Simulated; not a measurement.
# SbGd, a composed functional: a self-consistent calculation at fixed positions

Program: an electronic-structure code (development build), plane waves with its own PAW datasets. The cell is a known structure type with other elements put in, at an estimated volume. It was generated, and needn't be a real material.

## Input

Lengths are in Å, energies in eV and positions fractional. Keys for the starting density, mixing and convergence are left out.

```yaml
crystal:
  lattice:
    - [0.0, 3.167186, 3.167186]
    - [3.167186, 0.0, 3.167186]
    - [3.167186, 3.167186, 0.0]
  atoms:
    - { symbol: Sb, position: [0.0, 0.0, 0.0] }
    - { symbol: Gd, position: [0.5, 0.5, 0.5] }
kpoints:
  mp_grid: { grid: [3, 3, 3], shift: [0, 0, 0] }
magnetization:
  spin_polarized: false
scf:
  occupations: { method: fermi_dirac }
hamiltonian:
  pseudopotentials: { kind: paw }
  xc: { preset: r2scan0, exx: 0.379 }
basis:
  ecutwfc: 500
```

## Result

The hybrid ran on the mesh above. Its free energy and density were then corrected to a 5×5×5 mesh, by adding the change that an r2SCAN run showed between the two meshes.

- Free energy: -15833.5027 eV per cell, -7916.7514 eV per atom (its zero depends on the PAW datasets)
- Valence electrons: 33
- Spin: not polarised

Electrons near each atom are the smooth valence density's integral over a sphere (radii in Å: Sb 1.40, Gd 1.40). The spheres may overlap, only waves up to 11 Å⁻¹ are summed, and the values aren't ionic charges.

| Atom | Electrons |
|---|---|
| Sb 1 | 13.22 |
| Gd 2 | 15.89 |

Long-wave Fourier components of the smooth valence density, as its integral over the cell times exp(-iG·r), in electrons:

| h k l | d, Å | Re | Im |
|---|---|---|---|
| 0 0 1 | 3.657 | -1.89 | 0.00 |
| 0 1 0 | 3.657 | -1.89 | 0.00 |
| 1 0 0 | 3.657 | -1.89 | 0.00 |
| 1 1 1 | 3.657 | -1.89 | 0.00 |
| 0 1 1 | 3.167 | 20.4 | 0.00 |
| 1 0 1 | 3.167 | 20.4 | 0.00 |
| 1 1 0 | 3.167 | 20.4 | 0.00 |
| 0 1 -1 | 2.240 | 14.5 | 0.00 |
| 1 0 -1 | 2.240 | 14.5 | 0.00 |
| 1 1 2 | 2.240 | 14.5 | 0.00 |
| 1 2 1 | 2.240 | 14.5 | 0.00 |
| 1 -1 0 | 2.240 | 14.5 | 0.00 |
| 2 1 1 | 2.240 | 14.5 | 0.00 |
| 0 1 2 | 1.910 | -0.81 | 0.00 |

A later search on this cell and these settings reached a state 28 meV per atom lower, so the state above isn't the ground state.
